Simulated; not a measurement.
# CaSe2O8, PBE: a self-consistent calculation at fixed positions

Program: an electronic-structure code (development build), plane waves with its own PAW datasets. The cell is a known structure type with other elements put in, at an estimated volume. It was generated, and needn't be a real material.

## Input

Lengths are in Å, energies in eV and positions fractional. Keys for the starting density, mixing and convergence are left out.

```yaml
crystal:
  lattice:
    - [-1.983662, 3.470867, 3.871602]
    - [3.967324, 0.0, 0.0]
    - [1.983662, 3.470867, -3.871602]
  atoms:
    - { symbol: Ca, position: [0.0, 0.0, 0.0] }
    - { symbol: Se, position: [0.381, 0.881, 0.619] }
    - { symbol: Se, position: [0.619, 0.119, 0.381] }
    - { symbol: O, position: [0.683, 0.0, 0.683] }
    - { symbol: O, position: [0.317, 0.0, 0.317] }
    - { symbol: O, position: [0.264, 0.434, 0.736] }
    - { symbol: O, position: [0.264, 0.094, 0.736] }
    - { symbol: O, position: [0.736, 0.906, 0.264] }
    - { symbol: O, position: [0.736, 0.566, 0.264] }
    - { symbol: O, position: [0.901, 0.401, 0.099] }
    - { symbol: O, position: [0.099, 0.599, 0.901] }
kpoints:
  mp_grid: { grid: [4, 5, 4], shift: [0.0, 0.0, 0.0] }
magnetization:
  spin_polarized: false
scf:
  occupations: { method: tetrahedron }
  lower_state_search: "off"
hamiltonian:
  pseudopotentials: { kind: paw }
  xc: pbe
basis:
  ecutwfc: 420
```

## Result

- Free energy: -17246.1790 eV per cell, -1567.8345 eV per atom (its zero depends on the PAW datasets)
- Valence electrons: 90
- k-points at the start of the run: 27
- Spin: not polarised

Electrons near each atom are the smooth valence density's integral over a sphere (radii in Å: Ca 1.40, Se 1.40, O 0.95). The spheres may overlap, only waves up to 11 Å⁻¹ are summed, and the values aren't ionic charges.

| Atom | Electrons |
|---|---|
| Ca 1 | 9.58 |
| Se 2 | 20.87 |
| Se 3 | 20.87 |
| O 4 | 6.33 |
| O 5 | 6.33 |
| O 6 | 6.25 |
| O 7 | 6.25 |
| O 8 | 6.25 |
| O 9 | 6.25 |
| O 10 | 5.82 |
| O 11 | 5.82 |

Long-wave Fourier components of the smooth valence density, as its integral over the cell times exp(-iG·r), in electrons:

| h k l | d, Å | Re | Im |
|---|---|---|---|
| 1 0 0 | 5.169 | -9.25 | 0.00 |
| 0 0 1 | 5.169 | -9.25 | 0.00 |
| 1 0 -1 | 3.872 | 2.69 | 0.00 |
| 0 1 0 | 3.531 | 24.5 | 0.00 |
| 1 -1 -1 | 3.531 | 24.5 | 0.00 |
| 1 0 1 | 3.471 | 51.8 | 0.00 |
| 0 1 1 | 3.445 | -21.3 | 0.00 |
| 1 -1 0 | 3.445 | -21.3 | 0.00 |
| 2 0 0 | 2.584 | -11.7 | 0.00 |
| 0 0 2 | 2.584 | -11.7 | 0.00 |
| 0 1 -1 | 2.573 | -9.70 | 0.00 |
| 1 1 0 | 2.573 | -9.70 | 0.00 |
| 1 -1 -2 | 2.573 | -9.70 | 0.00 |
| 2 -1 -1 | 2.573 | -9.70 | 0.00 |

This state isn't known to be the ground state.
